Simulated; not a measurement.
# In4Au2Ca2, a composed functional: a self-consistent calculation at fixed positions

Program: an electronic-structure code (development build), plane waves with its own PAW datasets. The cell is disordered. It was generated, and needn't be a real material.

## Input

Lengths are in Å, energies in eV and positions fractional. Keys for the starting density, mixing and convergence are left out.

```yaml
crystal:
  lattice:
    - [6.05885, -0.912461, -0.039978]
    - [1.538539, 7.034177, -0.760794]
    - [-1.080556, -0.198422, 4.282855]
  atoms:
    - { symbol: In, position: [0.797605, 0.340122, 0.125756] }
    - { symbol: In, position: [0.993572, 0.157983, 0.617455] }
    - { symbol: In, position: [0.476807, 0.416675, 0.508742] }
    - { symbol: In, position: [0.595892, 0.695684, 0.238967] }
    - { symbol: Au, position: [0.196126, 0.804016, 0.548753] }
    - { symbol: Au, position: [0.4494, 0.11396, 0.780037] }
    - { symbol: Ca, position: [0.873023, 0.912047, 0.990091] }
    - { symbol: Ca, position: [0.15127, 0.530669, 0.944875] }
kpoints:
  mp_grid: { grid: [3, 3, 4], shift: [0.0, 0.0, 0.0] }
magnetization:
  spin_polarized: false
scf:
  occupations: { method: gaussian, width: 0.0572 }
  lower_state_search: "off"
hamiltonian:
  pseudopotentials: { kind: paw }
  xc: { exchange: r2scan, correlation: pbe }
basis:
  ecutwfc: 500
```

## Result

- Free energy: -52412.4693 eV per cell, -6551.5587 eV per atom (its zero depends on the PAW datasets)
- Energy extrapolated to zero smearing: -52412.4659 eV per cell
- Valence electrons: 110
- k-points at the start of the run: 19
- Spin: not polarised

Electrons near each atom are the smooth valence density's integral over a sphere (radii in Å: In 1.40, Au 1.40, Ca 1.40). The spheres may overlap, only waves up to 11 Å⁻¹ are summed, and the values aren't ionic charges.

| Atom | Electrons |
|---|---|
| In 1 | 11.71 |
| In 2 | 11.69 |
| In 3 | 11.56 |
| In 4 | 11.55 |
| Au 5 | 17.94 |
| Au 6 | 17.94 |
| Ca 7 | 8.59 |
| Ca 8 | 8.61 |

Long-wave Fourier components of the smooth valence density, as its integral over the cell times exp(-iG·r), in electrons:

| h k l | d, Å | Re | Im |
|---|---|---|---|
| 0 1 0 | 7.097 | 3.95 | -3.16 |
| 1 0 0 | 5.945 | -5.51 | -6.08 |
| 1 1 0 | 4.602 | 17.3 | 0.66 |
| 1 -1 0 | 4.514 | -5.13 | -7.62 |
| 0 0 1 | 4.215 | -6.87 | 12.2 |
| 0 1 -1 | 3.965 | -15.6 | -24.1 |
| 1 0 -1 | 3.894 | -16.3 | 18.0 |
| 1 1 -1 | 3.717 | -7.02 | 14.3 |
| 0 2 0 | 3.548 | -9.34 | 0.34 |
| 0 1 1 | 3.358 | 9.61 | 13.6 |
| 1 -1 -1 | 3.174 | -15.7 | 15.3 |
| 1 0 1 | 3.113 | 22.2 | 17.2 |
| 1 2 0 | 3.073 | -7.56 | 7.26 |
| 1 -2 0 | 3.021 | 1.83 | -9.77 |

This state isn't known to be the ground state.
